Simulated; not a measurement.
# BiAg4Sb2, r2SCAN: a self-consistent calculation at fixed positions

Program: an electronic-structure code (development build), plane waves with its own PAW datasets. The cell is a known structure type with other elements put in, then strained and with its atoms displaced. It was generated, and needn't be a real material.

## Input

Lengths are in Å, energies in eV and positions fractional. Keys for the starting density, mixing and convergence are left out.

```yaml
crystal:
  lattice:
    - [2.354232, 4.044064, -0.008202]
    - [-2.387481, 4.06326, 0.025358]
    - [-0.047384, -2.685186, 8.244531]
  atoms:
    - { symbol: Bi, position: [0.053213, 0.018709, 0.035126] }
    - { symbol: Ag, position: [0.196974, 0.075486, 0.431276] }
    - { symbol: Ag, position: [0.855121, 0.89096, 0.588182] }
    - { symbol: Ag, position: [0.358325, 0.495254, 0.292952] }
    - { symbol: Ag, position: [0.580784, 0.539158, 0.712259] }
    - { symbol: Sb, position: [0.290574, 0.248004, 0.776408] }
    - { symbol: Sb, position: [0.783177, 0.714933, 0.240097] }
kpoints:
  mp_grid: { grid: [5, 5, 3], shift: [0.5, 0.0, 0.5] }
magnetization:
  spin_polarized: false
scf:
  occupations: { method: cold, width: 0.0138 }
  lower_state_search: "off"
hamiltonian:
  pseudopotentials: { kind: paw }
  xc: r2scan
basis:
  ecutwfc: 500
```

## Result

- Free energy: -55822.6608 eV per cell, -7974.6658 eV per atom (its zero depends on the PAW datasets)
- Energy extrapolated to zero smearing: -55822.6609 eV per cell
- Valence electrons: 121
- k-points at the start of the run: 38
- Spin: not polarised

Electrons near each atom are the smooth valence density's integral over a sphere (radii in Å: Bi 1.40, Ag 1.40, Sb 1.40). The spheres may overlap, only waves up to 11 Å⁻¹ are summed, and the values aren't ionic charges.

| Atom | Electrons |
|---|---|
| Bi 1 | 12.72 |
| Ag 2 | 18.13 |
| Ag 3 | 18.07 |
| Ag 4 | 18.34 |
| Ag 5 | 18.14 |
| Sb 6 | 13.15 |
| Sb 7 | 13.31 |

Long-wave Fourier components of the smooth valence density, as its integral over the cell times exp(-iG·r), in electrons:

| h k l | d, Å | Re | Im |
|---|---|---|---|
| 0 0 1 | 8.250 | -24.0 | -1.02 |
| 0 0 2 | 4.125 | -21.8 | -3.37 |
| 0 1 0 | 4.061 | 3.32 | 4.40 |
| 1 0 0 | 4.018 | 0.66 | -9.89 |
| 1 1 -1 | 3.998 | 0.03 | -4.92 |
| 1 0 -1 | 3.885 | 12.3 | 7.67 |
| 0 1 -1 | 3.881 | -13.9 | -5.89 |
| 1 1 0 | 3.857 | 5.06 | -0.10 |
| 0 1 1 | 3.445 | 3.38 | -3.39 |
| 1 0 1 | 3.389 | -7.87 | -7.07 |
| 1 1 -2 | 3.384 | -1.81 | -2.53 |
| 1 0 -2 | 3.163 | 1.21 | 3.97 |
| 1 1 1 | 3.143 | 6.04 | -2.16 |
| 0 1 -2 | 3.139 | 26.6 | 0.57 |

This state isn't known to be the ground state.
